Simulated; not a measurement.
# La3Br3Sn, a composed functional: a self-consistent calculation at fixed positions

Program: an electronic-structure code (development build), plane waves with its own PAW datasets. The cell is a known structure type with other elements put in, then strained and with its atoms displaced. It was generated, and needn't be a real material.

## Input

Lengths are in Å, energies in eV and positions fractional. Keys for the starting density, mixing and convergence are left out.

```yaml
crystal:
  lattice:
    - [6.062394, -0.016307, -0.010571]
    - [-0.016307, 6.049774, -0.039311]
    - [-0.010571, -0.039311, 6.109547]
  atoms:
    - { symbol: La, position: [0.506044, 0.49171, 0.003259] }
    - { symbol: La, position: [0.023039, 0.515727, 0.434483] }
    - { symbol: La, position: [0.538879, 0.018465, 0.539518] }
    - { symbol: Br, position: [0.511697, 0.996466, 0.004796] }
    - { symbol: Br, position: [0.014317, 0.507268, 0.018505] }
    - { symbol: Br, position: [0.041258, 0.99622, 0.448907] }
    - { symbol: Sn, position: [0.500605, 0.489037, 0.522175] }
kpoints:
  mp_grid: { grid: [2, 2, 2], shift: [0, 0, 0] }
magnetization:
  spin_polarized: false
scf:
  occupations: { method: cold, width: 0.0339 }
hamiltonian:
  pseudopotentials: { kind: paw }
  xc:
    exchange: pbe
    correlation: pbe
    exx: { coeff: 0.32, omega: 0.152 }
basis:
  ecutwfc: 420
```

## Result

The hybrid ran on the mesh above. Its free energy and density were then corrected to a 3×3×3 mesh, by adding the change that a PBE run showed between the two meshes.

- Free energy: -33163.2535 eV per cell, -4737.6076 eV per atom (its zero depends on the PAW datasets)
- Valence electrons: 68
- k-points at the start of the run: 8
- Spin: not polarised

Electrons near each atom are the smooth valence density's integral over a sphere (radii in Å: La 1.40, Br 1.40, Sn 1.40). The spheres may overlap, only waves up to 11 Å⁻¹ are summed, and the values aren't ionic charges.

| Atom | Electrons |
|---|---|
| La 1 | 8.22 |
| La 2 | 8.31 |
| La 3 | 8.21 |
| Br 4 | 6.21 |
| Br 5 | 6.31 |
| Br 6 | 6.19 |
| Sn 7 | 12.62 |

Long-wave Fourier components of the smooth valence density, as its integral over the cell times exp(-iG·r), in electrons:

| h k l | d, Å | Re | Im |
|---|---|---|---|
| 0 0 1 | 6.109 | -13.6 | -2.39 |
| 1 0 0 | 6.062 | -14.9 | -0.39 |
| 0 1 0 | 6.049 | -14.9 | -0.90 |
| 0 1 -1 | 4.327 | -0.97 | -1.01 |
| 1 0 -1 | 4.311 | 1.42 | 7.84 |
| 1 0 1 | 4.296 | -0.84 | -6.67 |
| 1 -1 0 | 4.294 | -0.29 | -0.92 |
| 0 1 1 | 4.271 | 0.37 | 2.43 |
| 1 1 0 | 4.271 | 0.41 | 4.31 |
| 1 -1 1 | 3.524 | -5.68 | 2.32 |
| 1 1 -1 | 3.519 | -5.62 | -3.29 |
| 1 -1 -1 | 3.502 | -5.16 | -0.55 |
| 1 1 1 | 3.481 | -6.01 | -0.42 |
| 0 0 2 | 3.055 | 26.3 | -0.45 |

This state isn't known to be the ground state.
